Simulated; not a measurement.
# Li2Co2F8, r2SCAN: a self-consistent calculation at fixed positions

Program: an electronic-structure code (development build), plane waves with its own PAW datasets. The cell is a slab in vacuum. It was generated, and needn't be a real material.

## Input

Lengths are in Å, energies in eV and positions fractional. Keys for the starting density, mixing and convergence are left out.

```yaml
crystal:
  lattice:
    - [5.622005, 0.0, 0.0]
    - [0.19726, -4.727042, 0.0]
    - [0.0, 0.0, 12.404265]
  atoms:
    - { symbol: Li, position: [0.709806, 0.503002, 0.290602] }
    - { symbol: Li, position: [0.178387, 0.985634, 0.294679] }
    - { symbol: Co, position: [0.922763, 0.97487, 0.096894] }
    - { symbol: Co, position: [0.38514, 0.480784, 0.10285] }
    - { symbol: F, position: [0.62846, 0.796659, 0.033487] }
    - { symbol: F, position: [0.691955, 0.29513, 0.157318] }
    - { symbol: F, position: [0.176924, 0.220672, 0.156843] }
    - { symbol: F, position: [0.128074, 0.735459, 0.033944] }
    - { symbol: F, position: [0.366395, 0.725496, 0.231443] }
    - { symbol: F, position: [0.521962, 0.238078, 0.37524] }
    - { symbol: F, position: [0.01046, 0.313157, 0.381273] }
    - { symbol: F, position: [0.860285, 0.79801, 0.225315] }
kpoints:
  mp_grid: { grid: [3, 4, 1], shift: [0.0, 0.0, 0.0] }
magnetization:
  spin_polarized: false
scf:
  occupations: { method: fermi_dirac }
  lower_state_search: "off"
hamiltonian:
  pseudopotentials: { kind: paw }
  xc: r2scan
basis:
  ecutwfc: 500
```

## Result

- Free energy: -17149.4589 eV per cell, -1429.1216 eV per atom (its zero depends on the PAW datasets)
- Energy extrapolated to zero smearing: -17149.3051 eV per cell
- Valence electrons: 96
- k-points at the start of the run: 7
- Spin: not polarised

Electrons near each atom are the smooth valence density's integral over a sphere (radii in Å: Li 1.40, Co 1.39, F 0.96). The spheres may overlap, only waves up to 11 Å⁻¹ are summed, and the values aren't ionic charges.

| Atom | Electrons |
|---|---|
| Li 1 | 3.37 |
| Li 2 | 3.29 |
| Co 3 | 16.94 |
| Co 4 | 16.42 |
| F 5 | 6.64 |
| F 6 | 6.69 |
| F 7 | 6.73 |
| F 8 | 6.74 |
| F 9 | 6.69 |
| F 10 | 6.52 |
| F 11 | 6.54 |
| F 12 | 6.71 |

Long-wave Fourier components of the smooth valence density, as its integral over the cell times exp(-iG·r), in electrons:

| h k l | d, Å | Re | Im |
|---|---|---|---|
| 0 0 1 | 12.404 | 38.0 | -62.6 |
| 0 0 2 | 6.202 | -0.15 | -34.6 |
| 1 0 0 | 5.617 | 2.78 | -1.76 |
| 1 0 1 | 5.117 | 0.84 | -3.31 |
| 1 0 -1 | 5.117 | 2.99 | -0.74 |
| 0 1 0 | 4.727 | -0.57 | 1.05 |
| 0 1 1 | 4.417 | -0.71 | 17.6 |
| 0 1 -1 | 4.417 | 6.21 | 15.2 |
| 1 0 2 | 4.163 | -1.04 | -2.58 |
| 1 0 -2 | 4.163 | 4.20 | 1.45 |
| 0 0 3 | 4.135 | -4.68 | -31.0 |
| 0 1 2 | 3.760 | 10.5 | 2.03 |
| 0 1 -2 | 3.760 | -7.88 | 5.47 |
| 1 1 0 | 3.693 | 20.2 | 15.5 |

This state isn't known to be the ground state.
